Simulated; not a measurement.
# Cl4Mg2, r2SCAN: a self-consistent calculation at fixed positions

Program: an electronic-structure code (development build), plane waves with its own PAW datasets. The cell is strained, with displaced atoms. It was generated, and needn't be a real material.

## Input

Lengths are in Å, energies in eV and positions fractional. Keys for the starting density, mixing and convergence are left out.

```yaml
crystal:
  lattice:
    - [5.206302, 2.975303, 0.018248]
    - [-1.769064, 3.033553, -0.05542]
    - [1.795509, 0.922084, 5.736984]
  atoms:
    - { symbol: Cl, position: [0.227904, 0.486275, 0.812561] }
    - { symbol: Cl, position: [0.725846, 0.004742, 0.821764] }
    - { symbol: Cl, position: [0.269526, 0.005552, 0.181721] }
    - { symbol: Cl, position: [0.772338, 0.501009, 0.176163] }
    - { symbol: Mg, position: [0.000641, 0.000988, 0.003472] }
    - { symbol: Mg, position: [0.500056, 0.492439, 0.002849] }
kpoints:
  mp_grid: { grid: [3, 5, 3], shift: [0.0, 0.0, 0.0] }
magnetization:
  spin_polarized: false
scf:
  occupations: { method: tetrahedron }
  lower_state_search: "off"
hamiltonian:
  pseudopotentials: { kind: paw }
  xc: r2scan
basis:
  ecutwfc: 500
```

## Result

- Free energy: -8196.6689 eV per cell, -1366.1115 eV per atom (its zero depends on the PAW datasets)
- Valence electrons: 48
- k-points at the start of the run: 23
- Spin: not polarised

Electrons near each atom are the smooth valence density's integral over a sphere (radii in Å: Cl 1.28, Mg 1.40). The spheres may overlap, only waves up to 11 Å⁻¹ are summed, and the values aren't ionic charges.

| Atom | Electrons |
|---|---|
| Cl 1 | 6.46 |
| Cl 2 | 6.49 |
| Cl 3 | 6.48 |
| Cl 4 | 6.50 |
| Mg 5 | 9.92 |
| Mg 6 | 9.91 |

Long-wave Fourier components of the smooth valence density, as its integral over the cell times exp(-iG·r), in electrons:

| h k l | d, Å | Re | Im |
|---|---|---|---|
| 0 0 1 | 5.729 | 27.2 | -0.21 |
| 1 0 0 | 5.651 | 0.03 | -0.05 |
| 1 0 1 | 4.931 | 0.04 | 0.26 |
| 0 1 0 | 3.510 | 0.02 | -1.04 |
| 1 0 -1 | 3.483 | -0.04 | 0.44 |
| 0 1 -1 | 3.036 | -0.20 | -0.46 |
| 1 0 2 | 2.990 | -0.15 | 0.28 |
| 1 1 0 | 2.985 | 11.8 | 0.22 |
| 1 -1 0 | 2.979 | 12.5 | -0.35 |
| 2 0 1 | 2.956 | 11.8 | -0.40 |
| 0 1 1 | 2.952 | 0.36 | -0.74 |
| 1 -1 1 | 2.894 | 1.06 | -0.81 |
| 0 0 2 | 2.864 | 5.70 | -0.77 |
| 1 1 1 | 2.826 | 1.24 | -0.31 |

This state isn't known to be the ground state.
